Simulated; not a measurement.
# Pb2Ti2O6, r2SCAN +U: a self-consistent calculation at fixed positions

Program: an electronic-structure code (development build), plane waves with its own PAW datasets. The cell matches entry 2107531 of the Crystallography Open Database, at 0.974 times its volume per atom.

## Input

Lengths are in Å, energies in eV and positions fractional. Keys for the starting density, mixing and convergence are left out.

```yaml
crystal:
  lattice:
    - [3.93027938, 3.93027938, 0.0]
    - [3.93027938, -3.93027938, 0.0]
    - [0.0, 0.0, 3.93027938]
  atoms:
    - { symbol: Pb, position: [0.0, 0.0, 0.0] }
    - { symbol: Pb, position: [0.5, 0.5, 0.0] }
    - { symbol: Ti, position: [0.0, 0.5, 0.5] }
    - { symbol: Ti, position: [0.5, 0.0, 0.5] }
    - { symbol: O, position: [0.25, 0.75, 0.5] }
    - { symbol: O, position: [0.75, 0.25, 0.5] }
    - { symbol: O, position: [0.25, 0.25, 0.5] }
    - { symbol: O, position: [0.75, 0.75, 0.5] }
    - { symbol: O, position: [0.0, 0.5, 0.0] }
    - { symbol: O, position: [0.5, 0.0, 0.0] }
kpoints:
  mp_grid: { grid: [3, 3, 5], shift: [0.5, 0.5, 0.5] }
magnetization:
  spin_polarized: true
scf:
  occupations: { method: fermi_dirac }
hamiltonian:
  pseudopotentials: { kind: paw }
  xc: r2scan
  hubbard:
    projectors: all-electron-ortho-atomic
    sites: [{ species: Ti, l: d, u: 4.36, j: 0.61 }]
basis:
  ecutwfc: 500
```

## Result

- Free energy: -32265.3369 eV per cell, -3226.5337 eV per atom (its zero depends on the PAW datasets)
- Energy extrapolated to zero smearing: -32265.3369 eV per cell
- Valence electrons: 88
- k-points at the start of the run: 9
- Spin: collinear, with every site's spin moment under 0.01 μB

Electrons near each atom are the smooth valence density's integral over a sphere (radii in Å: Pb 1.40, Ti 1.40, O 0.95). The spheres may overlap, only waves up to 11 Å⁻¹ are summed, and the values aren't ionic charges.

| Atom | Electrons |
|---|---|
| Pb 1 | 11.79 |
| Pb 2 | 11.79 |
| Ti 3 | 11.80 |
| Ti 4 | 11.80 |
| O 5 | 5.76 |
| O 6 | 5.76 |
| O 7 | 5.76 |
| O 8 | 5.76 |
| O 9 | 5.76 |
| O 10 | 5.76 |

Long-wave Fourier components of the smooth valence density, as its integral over the cell times exp(-iG·r), in electrons:

| h k l | d, Å | Re | Im |
|---|---|---|---|
| 0 0 1 | 3.930 | -8.57 | 0.00 |
| 1 1 0 | 3.930 | -8.58 | 0.00 |
| 1 -1 0 | 3.930 | -8.58 | 0.00 |
| 0 2 0 | 2.779 | 18.4 | 0.00 |
| 1 1 1 | 2.779 | 18.4 | 0.00 |
| 1 1 -1 | 2.779 | 18.4 | 0.00 |
| 1 -1 1 | 2.779 | 18.4 | 0.00 |
| 1 -1 -1 | 2.779 | 18.4 | 0.00 |
| 2 0 0 | 2.779 | 18.4 | 0.00 |
| 0 2 1 | 2.269 | 21.2 | 0.00 |
| 0 2 -1 | 2.269 | 21.2 | 0.00 |
| 2 0 1 | 2.269 | 21.2 | 0.00 |
| 2 0 -1 | 2.269 | 21.2 | 0.00 |
| 0 0 2 | 1.965 | 35.5 | 0.00 |

This state isn't known to be the ground state.
